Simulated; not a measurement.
# CdSnNa2S4, PBE: a self-consistent calculation at fixed positions

Program: an electronic-structure code (development build), plane waves with its own PAW datasets. The cell matches entry 7011307 of the Crystallography Open Database, at 1.014 times its volume per atom.

## Input

Lengths are in Å, energies in eV and positions fractional. Keys for the starting density, mixing and convergence are left out.

```yaml
crystal:
  lattice:
    - [4.662818, 4.732645, 0.0]
    - [4.662818, -4.732645, 0.0]
    - [4.669952, 0.0, -4.697752]
  atoms:
    - { symbol: Cd, position: [0.0054, 0.9946, 0.5] }
    - { symbol: Sn, position: [0.25505, 0.74495, 0.0] }
    - { symbol: Na, position: [0.7966, 0.2034, 0.0] }
    - { symbol: Na, position: [0.5373, 0.4627, 0.5] }
    - { symbol: S, position: [0.6156, 0.8502, 0.9741] }
    - { symbol: S, position: [0.1498, 0.3844, 0.0259] }
    - { symbol: S, position: [0.3335, 0.0803, 0.5618] }
    - { symbol: S, position: [0.9197, 0.6665, 0.4382] }
kpoints:
  mp_grid: { grid: [4, 4, 4], shift: [0.0, 0.0, 0.5] }
magnetization:
  spin_polarized: false
scf:
  occupations: { method: fermi_dirac }
  lower_state_search: "off"
hamiltonian:
  pseudopotentials: { kind: paw }
  xc: pbe
basis:
  ecutwfc: 420
```

## Result

- Free energy: -20865.9493 eV per cell, -2608.2437 eV per atom (its zero depends on the PAW datasets)
- Energy extrapolated to zero smearing: -20865.9493 eV per cell
- Valence electrons: 76
- k-points at the start of the run: 20
- Spin: not polarised

Electrons near each atom are the smooth valence density's integral over a sphere (radii in Å: Cd 1.40, Sn 1.40, Na 1.40, S 1.32). The spheres may overlap, only waves up to 11 Å⁻¹ are summed, and the values aren't ionic charges.

| Atom | Electrons |
|---|---|
| Cd 1 | 18.78 |
| Sn 2 | 12.42 |
| Na 3 | 8.21 |
| Na 4 | 8.33 |
| S 5 | 5.37 |
| S 6 | 5.37 |
| S 7 | 5.37 |
| S 8 | 5.37 |

Long-wave Fourier components of the smooth valence density, as its integral over the cell times exp(-iG·r), in electrons:

| h k l | d, Å | Re | Im |
|---|---|---|---|
| 0 1 1 | 5.427 | -8.80 | 7.55 |
| 1 0 1 | 5.427 | -8.80 | -7.55 |
| 0 1 0 | 5.421 | 12.6 | 5.05 |
| 1 0 0 | 5.421 | 12.6 | -5.05 |
| 1 -1 0 | 4.733 | 7.02 | 0.28 |
| 0 0 1 | 4.698 | -5.46 | 0.00 |
| 1 1 1 | 4.663 | -5.50 | 0.00 |
| 1 -1 1 | 3.334 | -34.2 | 20.5 |
| 1 -1 -1 | 3.334 | -34.2 | 20.5 |
| 0 2 1 | 3.321 | -35.6 | 3.53 |
| 2 0 1 | 3.321 | -35.6 | -3.53 |
| 1 1 2 | 3.312 | 25.4 | 0.00 |
| 1 1 0 | 3.307 | 25.3 | 0.00 |
| 1 -2 -1 | 2.849 | -11.8 | -0.89 |

This state isn't known to be the ground state.
